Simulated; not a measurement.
# Ga3Rh3, a composed functional: a self-consistent calculation at fixed positions

Program: an electronic-structure code (development build), plane waves with its own PAW datasets. The cell is a slab in vacuum. It was generated, and needn't be a real material.

## Input

Lengths are in Å, energies in eV and positions fractional. Keys for the starting density, mixing and convergence are left out.

```yaml
crystal:
  lattice:
    - [2.903446, 0.0, 0.0]
    - [-0.183268, 3.013488, 0.0]
    - [0.0, 0.0, 24.60998084]
  atoms:
    - { symbol: Ga, position: [0.020196, 0.001381, 0.40569986] }
    - { symbol: Ga, position: [0.069154, 0.971498, 0.53312871] }
    - { symbol: Ga, position: [0.065109, 0.949539, 0.65461168] }
    - { symbol: Rh, position: [0.493869, 0.469495, 0.34538832] }
    - { symbol: Rh, position: [0.530067, 0.498571, 0.46390926] }
    - { symbol: Rh, position: [0.579159, 0.482357, 0.59417976] }
kpoints:
  mp_grid: { grid: [6, 6, 1], shift: [0.5, 0.0, 0.0] }
magnetization:
  spin_polarized: false
scf:
  occupations: { method: fermi_dirac, width: 0.0852 }
  lower_state_search: "off"
hamiltonian:
  pseudopotentials: { kind: paw }
  xc: { exchange: r2scan, correlation: pbe }
efield:
  axis: 3
  dipole_correction: true
  amplitude: 0.045
basis:
  ecutwfc: 500
```

## Result

- Free energy: -30614.5886 eV per cell, -5102.4314 eV per atom (its zero depends on the PAW datasets)
- Energy extrapolated to zero smearing: -30614.5403 eV per cell
- Valence electrons: 90
- k-points at the start of the run: 18
- Spin: not polarised

Electrons near each atom are the smooth valence density's integral over a sphere (radii in Å: Ga 1.40, Rh 1.40). The spheres may overlap, only waves up to 11 Å⁻¹ are summed, and the values aren't ionic charges.

| Atom | Electrons |
|---|---|
| Ga 1 | 12.55 |
| Ga 2 | 12.33 |
| Ga 3 | 12.06 |
| Rh 4 | 16.23 |
| Rh 5 | 16.53 |
| Rh 6 | 16.61 |

Long-wave Fourier components of the smooth valence density, as the integral over the cell of the density times exp(-iG·r), in electrons:

| h k l | d, Å | Re | Im |
|---|---|---|---|
| 0 0 1 | 24.610 | -70.6 | -2.21 |
| 0 0 2 | 12.305 | 26.8 | 2.18 |
| 0 0 3 | 8.203 | 10.9 | -0.12 |
| 0 0 4 | 6.152 | -21.8 | -1.47 |
| 0 0 5 | 4.922 | 9.70 | 0.44 |
| 0 0 6 | 4.102 | 5.62 | 2.70 |
| 0 0 7 | 3.516 | -8.32 | -5.28 |
| 0 0 8 | 3.076 | -1.20 | 5.13 |
| 0 1 0 | 3.014 | -5.43 | 1.04 |
| 0 1 1 | 2.991 | 0.43 | 8.04 |
| 0 1 -1 | 2.991 | 7.94 | -9.81 |
| 0 1 2 | 2.927 | 2.75 | -7.04 |
| 0 1 -2 | 2.927 | -5.58 | 8.30 |
| 1 0 0 | 2.898 | -4.80 | -1.85 |

This state isn't known to be the ground state.
